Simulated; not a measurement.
# As2Mn2Yb, PBE: a self-consistent calculation at fixed positions

Program: an electronic-structure code (development build), plane waves with its own PAW datasets. The cell is strained, with displaced atoms. It was generated, and needn't be a real material.

## Input

Lengths are in Å, energies in eV and positions fractional. Keys for the starting density, mixing and convergence are left out.

```yaml
crystal:
  lattice:
    - [2.147861, 3.813832, 0.0271]
    - [-2.159023, 3.820277, 0.079413]
    - [-0.086205, 0.101338, 6.980217]
  atoms:
    - { symbol: As, position: [0.377978, 0.32908, 0.256791] }
    - { symbol: As, position: [0.65035, 0.637613, 0.701755] }
    - { symbol: Mn, position: [0.312494, 0.316093, 0.622102] }
    - { symbol: Mn, position: [0.619439, 0.686308, 0.329443] }
    - { symbol: Yb, position: [0.96035, 0.976724, 0.995927] }
kpoints:
  mp_grid: { grid: [5, 5, 3], shift: [0.0, 0.5, 0.5] }
magnetization:
  spin_polarized: false
scf:
  occupations: { method: fermi_dirac }
  lower_state_search: "off"
hamiltonian:
  pseudopotentials: { kind: paw }
  xc: pbe
basis:
  ecutwfc: 420
```

## Result

- Free energy: -31304.5923 eV per cell, -6260.9185 eV per atom (its zero depends on the PAW datasets)
- Energy extrapolated to zero smearing: -31304.3808 eV per cell
- Valence electrons: 84
- k-points at the start of the run: 38
- Spin: not polarised

Electrons near each atom are the smooth valence density's integral over a sphere (radii in Å: As 1.40, Mn 1.40, Yb 1.40). The spheres may overlap, only waves up to 11 Å⁻¹ are summed, and the values aren't ionic charges.

| Atom | Electrons |
|---|---|
| As 1 | 14.20 |
| As 2 | 14.08 |
| Mn 3 | 14.22 |
| Mn 4 | 14.29 |
| Yb 5 | 21.93 |

Long-wave Fourier components of the smooth valence density, as its integral over the cell times exp(-iG·r), in electrons:

| h k l | d, Å | Re | Im |
|---|---|---|---|
| 0 0 1 | 6.977 | 0.59 | -2.62 |
| 1 1 0 | 3.816 | -0.87 | 4.51 |
| 0 1 0 | 3.754 | -3.93 | 1.40 |
| 1 0 0 | 3.746 | -10.1 | 3.05 |
| 0 0 2 | 3.488 | -7.99 | -6.25 |
| 1 1 1 | 3.389 | 29.9 | 7.52 |
| 0 1 1 | 3.356 | 23.5 | 2.50 |
| 1 0 -1 | 3.311 | 27.9 | -0.56 |
| 1 1 -1 | 3.308 | 18.6 | 9.70 |
| 1 0 1 | 3.291 | 23.6 | 12.0 |
| 0 1 -1 | 3.258 | 25.7 | 3.28 |
| 1 1 2 | 2.612 | 27.8 | 14.9 |
| 0 1 2 | 2.602 | 14.5 | 3.91 |
| 1 0 -2 | 2.562 | 38.1 | -0.87 |

This state isn't known to be the ground state.
